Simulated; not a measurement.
# SnMn3NBe, PBE: a self-consistent calculation at fixed positions

Program: an electronic-structure code (development build), plane waves with its own PAW datasets. The cell is a crystal's, with a point defect. It was generated, and needn't be a real material.

## Input

Lengths are in Å, energies in eV and positions fractional. Keys for the starting density, mixing and convergence are left out.

```yaml
crystal:
  lattice:
    - [4.322113, -3.0e-06, 6.5e-05]
    - [-3.0e-06, 4.322195, 6.1e-05]
    - [6.5e-05, 6.1e-05, 4.32214]
  atoms:
    - { symbol: Sn, position: [0.993082, 0.99872, 0.999161] }
    - { symbol: Mn, position: [0.003931, 0.490678, 0.498931] }
    - { symbol: Mn, position: [0.493644, 0.003218, 0.498711] }
    - { symbol: Mn, position: [0.498428, 0.498065, 0.000919] }
    - { symbol: "N", position: [0.508379, 0.498618, 0.500278] }
    - { symbol: Be, position: [0.939436, 0.539618, 0.994996] }
kpoints:
  mp_grid: { grid: [4, 4, 4], shift: [0.5, 0.5, 0.5] }
magnetization:
  spin_polarized: false
scf:
  occupations: { method: fermi_dirac, width: 0.0712 }
  lower_state_search: "off"
hamiltonian:
  pseudopotentials: { kind: paw }
  xc: pbe
basis:
  ecutwfc: 420
```

## Result

- Free energy: -18192.2472 eV per cell, -3032.0412 eV per atom (its zero depends on the PAW datasets)
- Energy extrapolated to zero smearing: -18192.1563 eV per cell
- Valence electrons: 66
- k-points at the start of the run: 32
- Spin: not polarised

Electrons near each atom are the smooth valence density's integral over a sphere (radii in Å: Sn 1.40, Mn 1.40, N 1.02, Be 1.31). The spheres may overlap, only waves up to 11 Å⁻¹ are summed, and the values aren't ionic charges.

| Atom | Electrons |
|---|---|
| Sn 1 | 12.43 |
| Mn 2 | 14.53 |
| Mn 3 | 14.25 |
| Mn 4 | 14.61 |
| N 5 | 4.73 |
| Be 6 | 3.23 |

Long-wave Fourier components of the smooth valence density, as its integral over the cell times exp(-iG·r), in electrons:

| h k l | d, Å | Re | Im |
|---|---|---|---|
| 0 1 0 | 4.322 | -7.15 | -0.77 |
| 0 0 1 | 4.322 | -4.78 | -0.15 |
| 1 0 0 | 4.322 | -4.88 | 0.21 |
| 0 1 1 | 3.056 | 0.35 | 1.06 |
| 1 0 1 | 3.056 | 1.64 | 1.20 |
| 1 -1 0 | 3.056 | 0.58 | -0.18 |
| 1 1 0 | 3.056 | 0.37 | -0.17 |
| 0 1 -1 | 3.056 | 0.38 | 0.94 |
| 1 0 -1 | 3.056 | 1.68 | 0.92 |
| 1 1 1 | 2.495 | 31.0 | 1.21 |
| 1 -1 1 | 2.495 | 31.1 | 0.02 |
| 1 -1 -1 | 2.495 | 31.1 | -0.20 |
| 1 1 -1 | 2.495 | 31.0 | 0.99 |
| 0 2 0 | 2.161 | 32.3 | 0.83 |

This state isn't known to be the ground state.
